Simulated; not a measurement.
# La4Br2N6C2, BLYP: a self-consistent calculation at fixed positions

Program: an electronic-structure code (development build), plane waves with its own PAW datasets. The cell is a known structure type with other elements put in, at an estimated volume. It was generated, and needn't be a real material.

## Input

Lengths are in Å, energies in eV and positions fractional. Keys for the starting density, mixing and convergence are left out.

```yaml
crystal:
  lattice:
    - [6.736459, 4.846574, 0.0]
    - [6.736459, -4.846574, 0.0]
    - [0.0, 0.0, -3.980886]
  atoms:
    - { symbol: La, position: [0.36132, 0.36132, 0.0] }
    - { symbol: La, position: [0.63868, 0.63868, 0.0] }
    - { symbol: La, position: [0.21113, 0.78887, 0.5] }
    - { symbol: La, position: [0.78887, 0.21113, 0.5] }
    - { symbol: Br, position: [0.12216, 0.12216, 0.0] }
    - { symbol: Br, position: [0.87784, 0.87784, 0.0] }
    - { symbol: "N", position: [0.3434, 0.6566, 0.0] }
    - { symbol: "N", position: [0.6566, 0.3434, 0.0] }
    - { symbol: "N", position: [0.4939, 0.1513, 0.5] }
    - { symbol: "N", position: [0.5061, 0.8487, 0.5] }
    - { symbol: "N", position: [0.1513, 0.4939, 0.5] }
    - { symbol: "N", position: [0.8487, 0.5061, 0.5] }
    - { symbol: C, position: [0.5, 0.0, 0.5] }
    - { symbol: C, position: [0.0, 0.5, 0.5] }
kpoints:
  mp_grid: { grid: [3, 3, 5], shift: [0.5, 0.5, 0.0] }
magnetization:
  spin_polarized: false
scf:
  occupations: { method: fermi_dirac }
  lower_state_search: "off"
hamiltonian:
  pseudopotentials: { kind: paw }
  xc: blyp
total_charge: 1
basis:
  ecutwfc: 420
```

## Result

- Free energy: -33509.1034 eV per cell, -2393.5074 eV per atom (its zero depends on the PAW datasets)
- Energy extrapolated to zero smearing: -33509.0252 eV per cell
- Valence electrons: 95
- k-points at the start of the run: 12
- Spin: not polarised

Electrons near each atom are the smooth valence density's integral over a sphere (radii in Å: La 1.40, Br 1.40, N 1.02, C 1.06). The spheres may overlap, only waves up to 11 Å⁻¹ are summed, and the values aren't ionic charges.

| Atom | Electrons |
|---|---|
| La 1 | 8.21 |
| La 2 | 8.21 |
| La 3 | 8.21 |
| La 4 | 8.21 |
| Br 5 | 6.12 |
| Br 6 | 6.12 |
| N 7 | 4.82 |
| N 8 | 4.82 |
| N 9 | 5.31 |
| N 10 | 5.31 |
| N 11 | 5.31 |
| N 12 | 5.31 |
| C 13 | 5.13 |
| C 14 | 5.13 |

Long-wave Fourier components of the smooth valence density, as its integral over the cell times exp(-iG·r), in electrons:

| h k l | d, Å | Re | Im |
|---|---|---|---|
| 0 1 0 | 7.868 | -7.87 | 0.00 |
| 1 0 0 | 7.868 | -7.87 | 0.00 |
| 1 1 0 | 6.737 | 5.84 | 0.00 |
| 1 -1 0 | 4.847 | -7.64 | 0.00 |
| 1 2 0 | 4.075 | 10.5 | 0.00 |
| 2 1 0 | 4.075 | 10.5 | 0.00 |
| 0 0 1 | 3.981 | -4.70 | 0.00 |
| 0 2 0 | 3.934 | -4.48 | 0.00 |
| 2 0 0 | 3.934 | -4.48 | 0.00 |
| 0 1 1 | 3.552 | -4.93 | 0.00 |
| 0 1 -1 | 3.552 | -4.93 | 0.00 |
| 1 0 1 | 3.552 | -4.93 | 0.00 |
| 1 0 -1 | 3.552 | -4.93 | 0.00 |
| 1 1 1 | 3.427 | 10.9 | 0.00 |

This state isn't known to be the ground state.
